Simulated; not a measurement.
# Si4Re4La2, PBE: a self-consistent calculation at fixed positions

Program: an electronic-structure code (development build), plane waves with its own PAW datasets. The cell is a slab in vacuum. It was generated, and needn't be a real material.

## Input

Lengths are in Å, energies in eV and positions fractional. Keys for the starting density, mixing and convergence are left out.

```yaml
crystal:
  lattice:
    - [4.168775, 0.0, 0.0]
    - [1.759034, 10.827624, 0.0]
    - [0.0, 0.0, 16.354266]
  atoms:
    - { symbol: Si, position: [0.342726, 0.342188, 0.098127] }
    - { symbol: Si, position: [0.647843, 0.729321, 0.052126] }
    - { symbol: Re, position: [0.66009, 0.641594, 0.192675] }
    - { symbol: Re, position: [0.335905, 0.48665, 0.206053] }
    - { symbol: Re, position: [0.169092, 0.607844, 0.070584] }
    - { symbol: Re, position: [0.754993, 0.440451, 0.084869] }
    - { symbol: La, position: [0.907182, 0.275726, 0.226777] }
    - { symbol: La, position: [0.092226, 0.872703, 0.166256] }
    - { symbol: Si, position: [0.456067, 0.126657, 0.11201] }
    - { symbol: Si, position: [0.556572, 0.951303, 0.00896] }
kpoints:
  mp_grid: { grid: [5, 2, 1], shift: [0.0, 0.0, 0.0] }
magnetization:
  spin_polarized: false
scf:
  occupations: { method: fermi_dirac }
  lower_state_search: "off"
hamiltonian:
  pseudopotentials: { kind: paw }
  xc: pbe
basis:
  ecutwfc: 420
```

## Result

- Free energy: -58505.6877 eV per cell, -5850.5688 eV per atom (its zero depends on the PAW datasets)
- Energy extrapolated to zero smearing: -58505.4664 eV per cell
- Valence electrons: 98
- k-points at the start of the run: 6
- Spin: not polarised

Electrons near each atom are the smooth valence density's integral over a sphere (radii in Å: Si 1.40, Re 1.40, La 1.40). The spheres may overlap, only waves up to 11 Å⁻¹ are summed, and the values aren't ionic charges.

| Atom | Electrons |
|---|---|
| Si 1 | 4.16 |
| Si 2 | 3.60 |
| Re 3 | 13.69 |
| Re 4 | 13.89 |
| Re 5 | 13.66 |
| Re 6 | 13.88 |
| La 7 | 8.32 |
| La 8 | 8.18 |
| Si 9 | 3.13 |
| Si 10 | 2.92 |

Long-wave Fourier components of the smooth valence density, as its integral over the cell times exp(-iG·r), in electrons:

| h k l | d, Å | Re | Im |
|---|---|---|---|
| 0 0 1 | 16.354 | 55.5 | -67.2 |
| 0 1 0 | 10.828 | -38.8 | 10.0 |
| 0 1 1 | 9.028 | -16.8 | 37.2 |
| 0 1 -1 | 9.028 | -26.1 | -19.2 |
| 0 0 2 | 8.177 | -12.5 | -58.9 |
| 0 1 2 | 6.525 | 14.2 | 28.7 |
| 0 1 -2 | 6.525 | -2.50 | -22.0 |
| 0 0 3 | 5.451 | -26.9 | -11.1 |
| 0 2 0 | 5.414 | 12.0 | -2.88 |
| 0 2 1 | 5.139 | 8.13 | -8.36 |
| 0 2 -1 | 5.139 | 11.4 | 3.85 |
| 0 1 3 | 4.869 | 14.9 | 3.20 |
| 0 1 -3 | 4.869 | 5.99 | -10.8 |
| 0 2 2 | 4.514 | 1.62 | -9.95 |

This state isn't known to be the ground state.
